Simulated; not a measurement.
# Rb2Ti2F5, a composed functional: a self-consistent calculation at fixed positions

Program: an electronic-structure code (development build), plane waves with its own PAW datasets. The cell is a known structure type with other elements put in, then strained and with its atoms displaced. It was generated, and needn't be a real material.

## Input

Lengths are in Å, energies in eV and positions fractional. Keys for the starting density, mixing and convergence are left out.

```yaml
crystal:
  lattice:
    - [0.044124, 4.002628, -0.029571]
    - [5.921422, -1.935807, 0.063073]
    - [1.254717, 0.067872, -7.190231]
  atoms:
    - { symbol: Rb, position: [0.61434, 0.206095, 0.159124] }
    - { symbol: Rb, position: [0.473778, 0.837733, 0.853642] }
    - { symbol: Ti, position: [0.837431, 0.674463, 0.425521] }
    - { symbol: Ti, position: [0.148187, 0.303548, 0.57735] }
    - { symbol: F, position: [0.69886, 0.362902, 0.502361] }
    - { symbol: F, position: [0.300951, 0.619473, 0.477839] }
    - { symbol: F, position: [0.970546, 0.99666, 0.505067] }
    - { symbol: F, position: [0.856473, 0.748613, 0.172966] }
    - { symbol: F, position: [0.075883, 0.245534, 0.823893] }
kpoints:
  mp_grid: { grid: [3, 2, 2], shift: [0, 0, 0] }
magnetization:
  spin_polarized: false
scf:
  occupations: { method: fermi_dirac }
hamiltonian:
  pseudopotentials: { kind: paw }
  xc: { exchange: pbesol, correlation: pbesol, exx: { coeff: 0.091 } }
total_charge: -1
basis:
  ecutwfc: 420
```

## Result

The hybrid ran on the mesh above. Its free energy and density were then corrected to a 5×3×3 mesh, by adding the change that a PBEsol run showed between the two meshes.

- Free energy: -15400.7201 eV per cell, -1711.1911 eV per atom (its zero depends on the PAW datasets)
- Valence electrons: 78
- k-points at the start of the run: 8
- Spin: not polarised

Electrons near each atom are the smooth valence density's integral over a sphere (radii in Å: Rb 1.40, Ti 1.40, F 0.96). The spheres may overlap, only waves up to 11 Å⁻¹ are summed, and the values aren't ionic charges.

| Atom | Electrons |
|---|---|
| Rb 1 | 7.51 |
| Rb 2 | 7.50 |
| Ti 3 | 11.89 |
| Ti 4 | 11.97 |
| F 5 | 6.84 |
| F 6 | 6.83 |
| F 7 | 6.75 |
| F 8 | 6.75 |
| F 9 | 6.77 |

Long-wave Fourier components of the smooth valence density, as its integral over the cell times exp(-iG·r), in electrons:

| h k l | d, Å | Re | Im |
|---|---|---|---|
| 0 0 1 | 7.200 | -24.3 | -0.70 |
| 0 1 0 | 5.862 | -5.05 | -1.68 |
| 0 1 1 | 4.961 | 22.7 | 3.55 |
| 0 1 -1 | 4.220 | 0.76 | -1.68 |
| 1 0 0 | 3.809 | 11.6 | 6.13 |
| 1 -1 0 | 3.765 | 9.39 | 3.64 |
| 0 0 2 | 3.600 | 16.5 | 0.99 |
| 1 0 1 | 3.465 | 3.85 | 2.07 |
| 1 -1 -1 | 3.390 | 9.23 | 0.36 |
| 0 1 2 | 3.319 | -18.1 | -0.28 |
| 1 -1 1 | 3.285 | -26.1 | 0.45 |
| 1 0 -1 | 3.277 | -24.8 | -0.81 |
| 0 2 0 | 2.931 | -20.8 | -0.19 |
| 0 2 1 | 2.885 | -13.9 | 2.64 |

This state isn't known to be the ground state.
